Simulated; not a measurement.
# Rb4Na4S4, r2SCAN: a self-consistent calculation at fixed positions

Program: an electronic-structure code (development build), plane waves with its own PAW datasets. The cell is strained, with displaced atoms. It was generated, and needn't be a real material.

## Input

Lengths are in Å, energies in eV and positions fractional. Keys for the starting density, mixing and convergence are left out.

```yaml
crystal:
  lattice:
    - [9.063153, -0.045503, 0.04513]
    - [-0.022751, 4.599115, -0.006921]
    - [0.036322, -0.011141, 7.277624]
  atoms:
    - { symbol: Rb, position: [0.993854, 0.499772, 0.680144] }
    - { symbol: Rb, position: [0.488672, 0.52354, 0.695135] }
    - { symbol: Rb, position: [0.246663, 0.007102, 0.361629] }
    - { symbol: Rb, position: [0.743228, 0.027689, 0.367509] }
    - { symbol: Na, position: [0.006825, 0.993825, 0.970808] }
    - { symbol: Na, position: [0.482539, 0.001925, 0.998831] }
    - { symbol: Na, position: [0.254376, 0.487484, 0.018676] }
    - { symbol: Na, position: [0.721123, 0.444946, 0.984044] }
    - { symbol: S, position: [0.023311, 0.479085, 0.20578] }
    - { symbol: S, position: [0.491269, 0.484703, 0.210861] }
    - { symbol: S, position: [0.258366, 0.999203, 0.819915] }
    - { symbol: S, position: [0.752857, 0.021387, 0.708954] }
kpoints:
  mp_grid: { grid: [2, 4, 3], shift: [0.5, 0.0, 0.0] }
magnetization:
  spin_polarized: false
scf:
  occupations: { method: gaussian, width: 0.0679 }
  lower_state_search: "off"
hamiltonian:
  pseudopotentials: { kind: paw }
  xc: r2scan
basis:
  ecutwfc: 500
```

## Result

- Free energy: -22702.4234 eV per cell, -1891.8686 eV per atom (its zero depends on the PAW datasets)
- Energy extrapolated to zero smearing: -22702.4234 eV per cell
- Valence electrons: 96
- k-points at the start of the run: 12
- Spin: not polarised

Electrons near each atom are the smooth valence density's integral over a sphere (radii in Å: Rb 1.40, Na 1.40, S 1.32). The spheres may overlap, only waves up to 11 Å⁻¹ are summed, and the values aren't ionic charges.

| Atom | Electrons |
|---|---|
| Rb 1 | 7.50 |
| Rb 2 | 7.51 |
| Rb 3 | 7.49 |
| Rb 4 | 7.60 |
| Na 5 | 8.39 |
| Na 6 | 8.48 |
| Na 7 | 8.55 |
| Na 8 | 8.32 |
| S 9 | 5.32 |
| S 10 | 5.36 |
| S 11 | 5.43 |
| S 12 | 5.42 |

Long-wave Fourier components of the smooth valence density, as the integral over the cell of the density times exp(-iG·r), in electrons:

| h k l | d, Å | Re | Im |
|---|---|---|---|
| 1 0 0 | 9.062 | -2.11 | -2.87 |
| 0 0 1 | 7.277 | 21.1 | 3.61 |
| 1 0 1 | 5.702 | -5.11 | -4.23 |
| 1 0 -1 | 5.647 | 0.65 | -6.32 |
| 0 1 0 | 4.599 | 0.51 | -5.06 |
| 2 0 0 | 4.531 | 0.00 | -0.89 |
| 1 -1 0 | 4.118 | -1.97 | 0.41 |
| 1 1 0 | 4.085 | 4.36 | 0.18 |
| 0 1 -1 | 3.893 | -2.08 | -0.70 |
| 0 1 1 | 3.882 | -5.81 | -4.14 |
| 2 0 1 | 3.864 | 2.20 | 3.74 |
| 2 0 -1 | 3.829 | 6.95 | -6.23 |
| 0 0 2 | 3.639 | 7.12 | 2.76 |
| 1 -1 1 | 3.595 | 1.67 | -3.01 |

This state isn't known to be the ground state.
